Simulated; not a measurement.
# ZnNMn3, a composed functional: a self-consistent calculation at fixed positions

Program: an electronic-structure code (development build), plane waves with its own PAW datasets. The cell is a known structure type with other elements put in, at an estimated volume. It was generated, and needn't be a real material.

## Input

Lengths are in Å, energies in eV and positions fractional. Keys for the starting density, mixing and convergence are left out.

```yaml
crystal:
  lattice:
    - [3.94666229, 0.0, 0.0]
    - [0.0, 3.94666229, 0.0]
    - [0.0, 0.0, 3.94666229]
  atoms:
    - { symbol: Zn, position: [0.0, 0.0, 0.0], spin: 0.0 }
    - { symbol: "N", position: [0.5, 0.5, 0.5], spin: 0.0 }
    - { symbol: Mn, position: [0.0, 0.5, 0.5], spin: 4.5 }
    - { symbol: Mn, position: [0.5, 0.0, 0.5], spin: 4.5 }
    - { symbol: Mn, position: [0.5, 0.5, 0.0], spin: 4.5 }
kpoints:
  mp_grid: { grid: [3, 3, 3], shift: [0, 0, 0] }
magnetization:
  spin_polarized: true
scf:
  occupations: { method: gaussian, width: 0.2683 }
hamiltonian:
  pseudopotentials: { kind: paw }
  xc:
    exchange: pbe
    correlation: pbe
    exx: { coeff: 0.102, omega: 0.255 }
basis:
  ecutwfc: 420
```

## Result

The hybrid ran on the mesh above. Its free energy and density were then corrected to a 5×5×5 mesh, by adding the change that a PBE run showed between the two meshes.

- Free energy: -15399.0108 eV per cell, -3079.8022 eV per atom (its zero depends on the PAW datasets)
- Valence electrons: 62
- Spin: collinear
- Total spin moment of the cell: about 3.3 μB

Electrons near each atom are the smooth valence density's integral over a sphere (radii in Å: Zn 1.40, N 1.02, Mn 1.40). The spheres may overlap, only waves up to 11 Å⁻¹ are summed, and the values aren't ionic charges. The spin moments are the program's own, from other spheres that don't overlap.

| Atom | Electrons | Spin moment, μB |
|---|---|---|
| Zn 1 | 11.39 | -0.03 |
| N 2 | 5.18 | -0.02 |
| Mn 3 | 14.74 | -3.02 |
| Mn 4 | 14.74 | 3.13 |
| Mn 5 | 14.74 | 3.13 |

Long-wave Fourier components of the smooth valence density, as its integral over the cell times exp(-iG·r), in electrons:

| h k l | d, Å | Re | Im |
|---|---|---|---|
| 0 0 1 | 3.947 | -6.22 | 0.00 |
| 0 1 0 | 3.947 | -6.22 | 0.00 |
| 1 0 0 | 3.947 | -6.23 | 0.00 |
| 0 1 1 | 2.791 | 1.35 | 0.00 |
| 0 1 -1 | 2.791 | 1.35 | 0.00 |
| 1 0 1 | 2.791 | 1.37 | 0.00 |
| 1 0 -1 | 2.791 | 1.37 | 0.00 |
| 1 1 0 | 2.791 | 1.37 | 0.00 |
| 1 -1 0 | 2.791 | 1.37 | 0.00 |
| 1 1 1 | 2.279 | 29.9 | 0.00 |
| 1 1 -1 | 2.279 | 29.9 | 0.00 |
| 1 -1 1 | 2.279 | 29.9 | 0.00 |
| 1 -1 -1 | 2.279 | 29.9 | 0.00 |
| 0 0 2 | 1.973 | 30.6 | 0.00 |

This state isn't known to be the ground state.
